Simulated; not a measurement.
# Ca2Ti2Si2O10, a composed functional +U: a self-consistent calculation at fixed positions

Program: an electronic-structure code (development build), plane waves with its own PAW datasets. The cell is strained, with displaced atoms. It was generated, and needn't be a real material.

## Input

Lengths are in Å, energies in eV and positions fractional. Keys for the starting density, mixing and convergence are left out.

```yaml
crystal:
  lattice:
    - [-6.971375, 0.019992, 0.060229]
    - [-1.282387, -4.391008, 2.873038]
    - [-1.307404, 4.493409, 3.012192]
  atoms:
    - { symbol: Ca, position: [0.746333, 0.832751, 0.176992] }
    - { symbol: Ca, position: [0.251703, 0.16587, 0.826905] }
    - { symbol: Ti, position: [0.498192, 0.506334, 0.506667] }
    - { symbol: Ti, position: [0.002395, 0.494108, 0.493293] }
    - { symbol: Si, position: [0.249118, 0.821335, 0.190594] }
    - { symbol: Si, position: [0.749757, 0.190214, 0.815111] }
    - { symbol: O, position: [0.246941, 0.44621, 0.561526] }
    - { symbol: O, position: [0.748609, 0.562466, 0.444611] }
    - { symbol: O, position: [0.07005, 0.11253, 0.247562] }
    - { symbol: O, position: [0.424054, 0.745463, 0.889454] }
    - { symbol: O, position: [0.929239, 0.886781, 0.748868] }
    - { symbol: O, position: [0.572931, 0.248838, 0.119462] }
    - { symbol: O, position: [0.602307, 0.176183, 0.610104] }
    - { symbol: O, position: [0.885031, 0.395634, 0.84079] }
    - { symbol: O, position: [0.391322, 0.81969, 0.39548] }
    - { symbol: O, position: [0.097666, 0.611952, 0.186301] }
kpoints:
  mp_grid: { grid: [3, 4, 4], shift: [0.0, 0.5, 0.5] }
magnetization:
  spin_polarized: false
scf:
  occupations: { method: fermi_dirac }
  lower_state_search: "off"
hamiltonian:
  pseudopotentials: { kind: paw }
  xc: { exchange: { slater: 0.68, rpbe: 0.32 }, correlation: pbesol }
  hubbard:
    projectors: all-electron-ortho-atomic
    sites: [{ species: Ti, l: d, u_eff: 4.61 }]
basis:
  ecutwfc: 420
```

## Result

- Free energy: -15259.7466 eV per cell, -953.7342 eV per atom (its zero depends on the PAW datasets)
- Energy extrapolated to zero smearing: -15259.7466 eV per cell
- Valence electrons: 112
- k-points at the start of the run: 24
- Spin: not polarised

Electrons near each atom are the smooth valence density's integral over a sphere (radii in Å: Ca 1.40, Ti 1.40, Si 1.40, O 0.95). The spheres may overlap, only waves up to 11 Å⁻¹ are summed, and the values aren't ionic charges.

| Atom | Electrons |
|---|---|
| Ca 1 | 8.58 |
| Ca 2 | 8.54 |
| Ti 3 | 12.10 |
| Ti 4 | 12.08 |
| Si 5 | 6.43 |
| Si 6 | 6.48 |
| O 7 | 5.81 |
| O 8 | 5.81 |
| O 9 | 5.82 |
| O 10 | 5.79 |
| O 11 | 5.78 |
| O 12 | 5.75 |
| O 13 | 5.78 |
| O 14 | 5.82 |
| O 15 | 5.80 |
| O 16 | 5.77 |

Eigenvalues of the Hubbard occupation matrices (for one spin):

- Ti 3 3d: 0.12 0.17 0.19 0.26 0.33
- Ti 4 3d: 0.12 0.17 0.19 0.26 0.33

Long-wave Fourier components of the smooth valence density, as the integral over the cell of the density times exp(-iG·r), in electrons:

| h k l | d, Å | Re | Im |
|---|---|---|---|
| 1 0 0 | 6.356 | -0.12 | 0.01 |
| 0 0 1 | 4.965 | -15.6 | -0.42 |
| 0 1 0 | 4.821 | -15.0 | 0.55 |
| 1 0 1 | 4.792 | 5.09 | -0.45 |
| 1 1 0 | 4.691 | -3.86 | -0.46 |
| 0 1 -1 | 4.440 | 9.85 | -0.85 |
| 1 1 -1 | 3.654 | -0.32 | -1.63 |
| 1 -1 1 | 3.627 | 0.64 | -0.16 |
| 1 0 -1 | 3.388 | 0.90 | 1.77 |
| 1 -1 0 | 3.332 | -1.46 | 0.07 |
| 2 0 1 | 3.227 | -23.9 | -0.03 |
| 1 1 1 | 3.209 | 0.48 | 0.36 |
| 2 1 0 | 3.205 | -23.4 | -0.31 |
| 2 0 0 | 3.178 | 7.25 | -0.01 |

This state isn't known to be the ground state.
